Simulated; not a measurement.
# Ba3Co2As4, RPBE: a self-consistent calculation at fixed positions

Program: an electronic-structure code (development build), plane waves with its own PAW datasets. The cell is a known structure type with other elements put in, at an estimated volume. It was generated, and needn't be a real material.

## Input

Lengths are in Å, energies in eV and positions fractional. Keys for the starting density, mixing and convergence are left out.

```yaml
crystal:
  lattice:
    - [0.0, 4.456794, 0.0]
    - [8.382008, -2.228397, 0.0]
    - [2.814642, 0.0, -6.58388]
  symmetry: { detect: false, time_reversal: true }
  atoms:
    - { symbol: Ba, position: [0.1437, 0.2874, 0.41856] }
    - { symbol: Ba, position: [0.8563, 0.7126, 0.58144] }
    - { symbol: Ba, position: [0.0, 0.0, 0.0] }
    - { symbol: Co, position: [0.32838, 0.65676, 0.96341], spin: 3.0 }
    - { symbol: Co, position: [0.67162, 0.34324, 0.03659], spin: 3.0 }
    - { symbol: As, position: [0.20638, 0.41276, 0.83267] }
    - { symbol: As, position: [0.79362, 0.58724, 0.16733] }
    - { symbol: As, position: [0.48895, 0.9779, 0.67972] }
    - { symbol: As, position: [0.51105, 0.0221, 0.32028] }
kpoints:
  mp_grid: { grid: [4, 3, 3], shift: [0.0, 0.0, 0.0] }
magnetization:
  spin_polarized: true
  magnetic_field: 15.0
scf:
  occupations: { method: gaussian, width: 0.1519 }
  lower_state_search: standard
hamiltonian:
  pseudopotentials: { kind: paw }
  xc: rpbe
basis:
  ecutwfc: 420
```

## Result

- Free energy: -47593.0698 eV per cell, -5288.1189 eV per atom (its zero depends on the PAW datasets)
- Energy extrapolated to zero smearing: -47593.0404 eV per cell
- Valence electrons: 124
- k-points at the start of the run: 19
- Spin: collinear
- Total spin moment of the cell: about 0.0 μB

Electrons near each atom are the smooth valence density's integral over a sphere (radii in Å: Ba 1.40, Co 1.39, As 1.40). The spheres may overlap, only waves up to 11 Å⁻¹ are summed, and the values aren't ionic charges. The spin moments are the program's own, from other spheres that don't overlap.

| Atom | Electrons | Spin moment, μB |
|---|---|---|
| Ba 1 | 7.37 | 0.00 |
| Ba 2 | 7.37 | 0.00 |
| Ba 3 | 7.44 | 0.00 |
| Co 4 | 16.25 | -1.74 |
| Co 5 | 16.25 | 1.75 |
| As 6 | 14.09 | 0.01 |
| As 7 | 14.09 | -0.01 |
| As 8 | 14.12 | -0.01 |
| As 9 | 14.12 | 0.01 |

Long-wave Fourier components of the smooth valence density, as its integral over the cell times exp(-iG·r), in electrons:

| h k l | d, Å | Re | Im |
|---|---|---|---|
| 0 1 0 | 7.707 | -9.58 | 0.00 |
| 0 0 1 | 6.584 | 27.0 | 0.00 |
| 0 1 1 | 6.400 | -33.8 | 0.00 |
| 1 0 0 | 4.281 | -18.7 | 0.00 |
| 1 -1 0 | 4.281 | -18.7 | 0.00 |
| 0 1 -1 | 4.249 | -25.4 | 0.00 |
| 0 2 1 | 4.102 | -17.6 | 0.00 |
| 0 2 0 | 3.854 | 18.1 | 0.00 |
| 1 0 1 | 3.783 | 22.3 | 0.00 |
| 1 -1 -1 | 3.783 | 22.3 | 0.00 |
| 0 1 2 | 3.578 | -4.57 | 0.00 |
| 1 0 -1 | 3.422 | -22.1 | 0.00 |
| 1 -1 1 | 3.422 | -22.1 | 0.00 |
| 1 1 1 | 3.370 | 26.5 | 0.00 |

This state isn't known to be the ground state.
